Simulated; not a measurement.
# Sb4Ni4Mn4, PBE: a self-consistent calculation at fixed positions

Program: an electronic-structure code (development build), plane waves with its own PAW datasets. The cell is disordered. It was generated, and needn't be a real material.

## Input

Lengths are in Å, energies in eV and positions fractional. Keys for the starting density, mixing and convergence are left out.

```yaml
crystal:
  lattice:
    - [6.456844, 1.354723, -0.06847]
    - [0.39431, 5.640339, -0.434101]
    - [-0.767497, -0.840951, 6.315985]
  atoms:
    - { symbol: Sb, position: [0.772706, 0.123759, 0.071058] }
    - { symbol: Sb, position: [0.043659, 0.67715, 0.141407] }
    - { symbol: Sb, position: [0.659391, 0.568072, 0.825712] }
    - { symbol: Sb, position: [0.399866, 0.326828, 0.25724] }
    - { symbol: Ni, position: [0.713262, 0.56112, 0.421377] }
    - { symbol: Ni, position: [0.103936, 0.181576, 0.916173] }
    - { symbol: Ni, position: [0.650171, 0.130461, 0.575375] }
    - { symbol: Ni, position: [0.305291, 0.4113, 0.749795] }
    - { symbol: Mn, position: [0.425799, 0.822149, 0.162697] }
    - { symbol: Mn, position: [0.316958, 0.796409, 0.570543] }
    - { symbol: Mn, position: [0.956208, 0.779873, 0.731353] }
    - { symbol: Mn, position: [0.076991, 0.211401, 0.409764] }
kpoints:
  mp_grid: { grid: [3, 4, 3], shift: [0.5, 0.5, 0.0] }
magnetization:
  spin_polarized: false
scf:
  occupations: { method: fermi_dirac }
  lower_state_search: "off"
hamiltonian:
  pseudopotentials: { kind: paw }
  xc: pbe
basis:
  ecutwfc: 420
```

## Result

- Free energy: -64881.4839 eV per cell, -5406.7903 eV per atom (its zero depends on the PAW datasets)
- Energy extrapolated to zero smearing: -64881.0286 eV per cell
- Valence electrons: 192
- k-points at the start of the run: 18
- Spin: not polarised

Electrons near each atom are the smooth valence density's integral over a sphere (radii in Å: Sb 1.40, Ni 1.38, Mn 1.40). The spheres may overlap, only waves up to 11 Å⁻¹ are summed, and the values aren't ionic charges.

| Atom | Electrons |
|---|---|
| Sb 1 | 13.20 |
| Sb 2 | 13.15 |
| Sb 3 | 13.20 |
| Sb 4 | 13.23 |
| Ni 5 | 17.44 |
| Ni 6 | 17.35 |
| Ni 7 | 17.30 |
| Ni 8 | 17.39 |
| Mn 9 | 14.17 |
| Mn 10 | 14.10 |
| Mn 11 | 14.29 |
| Mn 12 | 14.12 |

Long-wave Fourier components of the smooth valence density, as its integral over the cell times exp(-iG·r), in electrons:

| h k l | d, Å | Re | Im |
|---|---|---|---|
| 1 0 0 | 6.314 | -1.76 | -4.67 |
| 0 0 1 | 6.237 | -8.33 | 8.29 |
| 0 1 0 | 5.365 | -9.43 | -8.03 |
| 1 1 0 | 4.707 | 6.54 | -2.23 |
| 1 0 -1 | 4.682 | 14.7 | -14.4 |
| 0 1 -1 | 4.488 | 6.02 | 2.69 |
| 1 1 -1 | 4.269 | 13.4 | 1.14 |
| 1 0 1 | 4.227 | 17.9 | -2.04 |
| 0 1 1 | 3.746 | 5.28 | -5.46 |
| 1 -1 0 | 3.663 | 15.6 | 3.11 |
| 1 1 1 | 3.394 | -17.2 | 5.20 |
| 1 -1 1 | 3.252 | 7.83 | 27.7 |
| 2 0 0 | 3.157 | -11.4 | -12.4 |
| 0 0 2 | 3.118 | -5.84 | -5.93 |

This state isn't known to be the ground state.
